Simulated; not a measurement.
# NpPd3, r2SCAN: a self-consistent calculation at fixed positions

Program: an electronic-structure code (development build), plane waves with its own PAW datasets. The cell matches entry 1537923 of the Crystallography Open Database, at 1.020 times its volume per atom.

## Input

Lengths are in Å, energies in eV and positions fractional. Keys for the starting density, mixing and convergence are left out.

```yaml
crystal:
  lattice:
    - [4.09521169, 0.0, 0.0]
    - [0.0, 4.09521169, 0.0]
    - [0.0, 0.0, 4.09521169]
  atoms:
    - { symbol: Np, position: [0.0, 0.0, 0.0] }
    - { symbol: Pd, position: [0.0, 0.5, 0.5] }
    - { symbol: Pd, position: [0.5, 0.0, 0.5] }
    - { symbol: Pd, position: [0.5, 0.5, 0.0] }
kpoints:
  mp_grid: { grid: [5, 5, 5], shift: [0.0, 0.0, 0.0] }
magnetization:
  spin_polarized: true
scf:
  occupations: { method: fermi_dirac }
hamiltonian:
  pseudopotentials: { kind: paw }
  xc: r2scan
basis:
  ecutwfc: 500
```

## Result

- Free energy: -35532.3249 eV per cell, -8883.0812 eV per atom (its zero depends on the PAW datasets)
- Energy extrapolated to zero smearing: -35532.2717 eV per cell
- Valence electrons: 69
- k-points at the start of the run: 63 (the crystal's symmetry wasn't imposed)
- Spin: collinear
- Total spin moment of the cell: about 3.7 μB

Electrons near each atom are the smooth valence density's integral over a sphere (radii in Å: Np 1.40, Pd 1.40). The spheres may overlap, only waves up to 11 Å⁻¹ are summed, and the values aren't ionic charges. The spin moments are the program's own, from other spheres that don't overlap.

| Atom | Electrons | Spin moment, μB |
|---|---|---|
| Np 1 | 12.23 | 3.41 |
| Pd 2 | 17.45 | -0.01 |
| Pd 3 | 17.45 | -0.01 |
| Pd 4 | 17.45 | -0.01 |

Long-wave Fourier components of the smooth valence density, as the integral over the cell of the density times exp(-iG·r), in electrons:

| h k l | d, Å | Re | Im |
|---|---|---|---|
| 0 0 1 | 4.095 | -4.89 | 0.00 |
| 0 1 0 | 4.095 | -4.89 | 0.00 |
| 1 0 0 | 4.095 | -4.89 | 0.00 |
| 0 1 1 | 2.896 | -5.13 | 0.00 |
| 0 1 -1 | 2.896 | -5.13 | 0.00 |
| 1 0 1 | 2.896 | -5.13 | 0.00 |
| 1 0 -1 | 2.896 | -5.13 | 0.00 |
| 1 1 0 | 2.896 | -5.13 | 0.00 |
| 1 -1 0 | 2.896 | -5.13 | 0.00 |
| 1 1 1 | 2.364 | 32.1 | 0.00 |
| 1 1 -1 | 2.364 | 32.1 | 0.00 |
| 1 -1 1 | 2.364 | 32.1 | 0.00 |
| 1 -1 -1 | 2.364 | 32.1 | 0.00 |
| 0 0 2 | 2.048 | 26.1 | 0.00 |

This state isn't known to be the ground state. An open f shell has many self-consistent states, and a run often ends in a higher one.
